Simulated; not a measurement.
# Cl4Se4Nb2, a composed functional: a self-consistent calculation at fixed positions

Program: an electronic-structure code (development build), plane waves with its own PAW datasets. The cell matches entry 1522780 of the Crystallography Open Database, at 1.042 times its volume per atom.

## Input

Lengths are in Å, energies in eV and positions fractional. Keys for the starting density, mixing and convergence are left out.

```yaml
crystal:
  lattice:
    - [6.43707593, 0.0, 0.0]
    - [-3.21415872, 5.79611549, 0.0]
    - [-2.67971923, 1.81206222, 6.61161699]
  atoms:
    - { symbol: Cl, position: [0.5747, 0.3522, 0.2157] }
    - { symbol: Cl, position: [0.4253, 0.6478, 0.7843] }
    - { symbol: Se, position: [0.9165, 0.1049, 0.6679] }
    - { symbol: Se, position: [0.0835, 0.8951, 0.3321] }
    - { symbol: Cl, position: [0.1603, 0.5113, 0.2164] }
    - { symbol: Cl, position: [0.8397, 0.4887, 0.7836] }
    - { symbol: Se, position: [0.2673, 0.0465, 0.8542] }
    - { symbol: Se, position: [0.7327, 0.9535, 0.1458] }
    - { symbol: Nb, position: [0.129, 0.2601, 0.9997] }
    - { symbol: Nb, position: [0.871, 0.7399, 0.0003] }
kpoints:
  mp_grid: { grid: [4, 3, 3], shift: [0.5, 0.5, 0.0] }
magnetization:
  spin_polarized: false
scf:
  occupations: { method: methfessel_paxton, width: 0.0452 }
  lower_state_search: "off"
hamiltonian:
  pseudopotentials: { kind: paw }
  xc: { exchange: slater, correlation: lda }
basis:
  ecutwfc: 420
```

## Result

- Free energy: -34603.8159 eV per cell, -3460.3816 eV per atom (its zero depends on the PAW datasets)
- Energy extrapolated to zero smearing: -34603.8159 eV per cell
- Valence electrons: 118
- k-points at the start of the run: 18
- Spin: not polarised

Electrons near each atom are the smooth valence density's integral over a sphere (radii in Å: Cl 1.28, Se 1.40, Nb 1.40). The spheres may overlap, only waves up to 11 Å⁻¹ are summed, and the values aren't ionic charges.

| Atom | Electrons |
|---|---|
| Cl 1 | 6.18 |
| Cl 2 | 6.18 |
| Se 3 | 15.04 |
| Se 4 | 15.04 |
| Cl 5 | 6.18 |
| Cl 6 | 6.18 |
| Se 7 | 15.07 |
| Se 8 | 15.07 |
| Nb 9 | 11.26 |
| Nb 10 | 11.26 |

Long-wave Fourier components of the smooth valence density, as the integral over the cell of the density times exp(-iG·r), in electrons:

| h k l | d, Å | Re | Im |
|---|---|---|---|
| 0 0 1 | 6.612 | 30.6 | 0.00 |
| 0 1 0 | 5.590 | 29.4 | 0.00 |
| 1 0 0 | 5.496 | 31.4 | 0.00 |
| 1 -1 -1 | 5.287 | 13.4 | 0.00 |
| 1 -1 0 | 5.057 | 24.4 | 0.00 |
| 0 1 1 | 4.965 | 13.5 | 0.00 |
| 1 0 -1 | 4.763 | -6.13 | 0.00 |
| 1 0 1 | 3.838 | 4.16 | 0.00 |
| 0 1 -1 | 3.802 | -11.4 | 0.00 |
| 1 -1 -2 | 3.576 | -32.5 | 0.00 |
| 1 -1 1 | 3.367 | 5.94 | 0.00 |
| 1 1 0 | 3.313 | 6.12 | 0.00 |
| 1 -2 -1 | 3.307 | 3.86 | 0.00 |
| 0 0 2 | 3.306 | -17.3 | 0.00 |

This state isn't known to be the ground state.
